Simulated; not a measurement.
# Zn3CrW4Sn8, revPBE: a self-consistent calculation at fixed positions

Program: an electronic-structure code (development build), plane waves with its own PAW datasets. The cell is a stack of two films. It was generated, and needn't be a real material.

## Input

Lengths are in Å, energies in eV and positions fractional. Keys for the starting density, mixing and convergence are left out.

```yaml
crystal:
  lattice:
    - [3.515043, -0.044364, -0.008874]
    - [0.070528, -5.773598, -0.046541]
    - [-0.040205, 0.132641, 16.01094]
  atoms:
    - { symbol: Zn, position: [0.381577, 0.968717, 0.13076] }
    - { symbol: Zn, position: [0.898127, 0.209036, 0.041556] }
    - { symbol: Zn, position: [0.389776, 0.471937, 0.130768] }
    - { symbol: Cr, position: [0.906603, 0.72499, 0.039461] }
    - { symbol: W, position: [0.435735, 0.781667, 0.394752] }
    - { symbol: W, position: [0.913153, 0.702928, 0.778879] }
    - { symbol: W, position: [0.925463, 0.119046, 0.402167] }
    - { symbol: W, position: [0.406916, 0.328961, 0.787529] }
    - { symbol: Sn, position: [0.904951, 0.53807, 0.47485] }
    - { symbol: Sn, position: [0.408636, 0.933119, 0.870389] }
    - { symbol: Sn, position: [0.391514, 0.617684, 0.665888] }
    - { symbol: Sn, position: [0.893836, 0.869372, 0.280796] }
    - { symbol: Sn, position: [0.927307, 0.084491, 0.702789] }
    - { symbol: Sn, position: [0.394753, 0.399849, 0.30961] }
    - { symbol: Sn, position: [0.384486, 0.021175, 0.512013] }
    - { symbol: Sn, position: [0.931562, 0.432942, 0.896479] }
kpoints:
  mp_grid: { grid: [5, 3, 2], shift: [0.5, 0.0, 0.5] }
magnetization:
  spin_polarized: false
scf:
  occupations: { method: gaussian, width: 0.0698 }
  lower_state_search: "off"
hamiltonian:
  pseudopotentials: { kind: paw }
  xc: revpbe
basis:
  ecutwfc: 420
```

## Result

- Free energy: -103149.1929 eV per cell, -6446.8246 eV per atom (its zero depends on the PAW datasets)
- Energy extrapolated to zero smearing: -103149.1734 eV per cell
- Valence electrons: 218
- k-points at the start of the run: 15
- Spin: not polarised

Electrons near each atom are the smooth valence density's integral over a sphere (radii in Å: Zn 1.40, Cr 1.40, W 1.40, Sn 1.40). The spheres may overlap, only waves up to 11 Å⁻¹ are summed, and the values aren't ionic charges.

| Atom | Electrons |
|---|---|
| Zn 1 | 11.16 |
| Zn 2 | 11.19 |
| Zn 3 | 11.11 |
| Cr 4 | 12.95 |
| W 5 | 13.30 |
| W 6 | 13.06 |
| W 7 | 13.04 |
| W 8 | 12.97 |
| Sn 9 | 12.51 |
| Sn 10 | 12.46 |
| Sn 11 | 12.57 |
| Sn 12 | 12.66 |
| Sn 13 | 12.54 |
| Sn 14 | 12.42 |
| Sn 15 | 12.78 |
| Sn 16 | 12.75 |

Long-wave Fourier components of the smooth valence density, as its integral over the cell times exp(-iG·r), in electrons:

| h k l | d, Å | Re | Im |
|---|---|---|---|
| 0 0 1 | 16.009 | -0.82 | 2.56 |
| 0 0 2 | 8.005 | -6.74 | 22.5 |
| 0 1 0 | 5.772 | 2.79 | 11.4 |
| 0 1 -1 | 5.458 | -10.7 | 3.97 |
| 0 1 1 | 5.402 | -5.27 | -11.9 |
| 0 0 3 | 5.336 | -3.03 | -45.4 |
| 0 1 -2 | 4.718 | 2.68 | -1.17 |
| 0 1 2 | 4.646 | 5.93 | -1.93 |
| 0 0 4 | 4.002 | -5.73 | -10.4 |
| 0 1 -3 | 3.950 | -1.71 | 5.56 |
| 0 1 3 | 3.887 | -0.77 | 0.54 |
| 1 0 0 | 3.514 | 4.48 | -4.54 |
| 1 0 -1 | 3.436 | 10.3 | -0.74 |
| 1 0 1 | 3.429 | 7.25 | 10.9 |

This state isn't known to be the ground state.
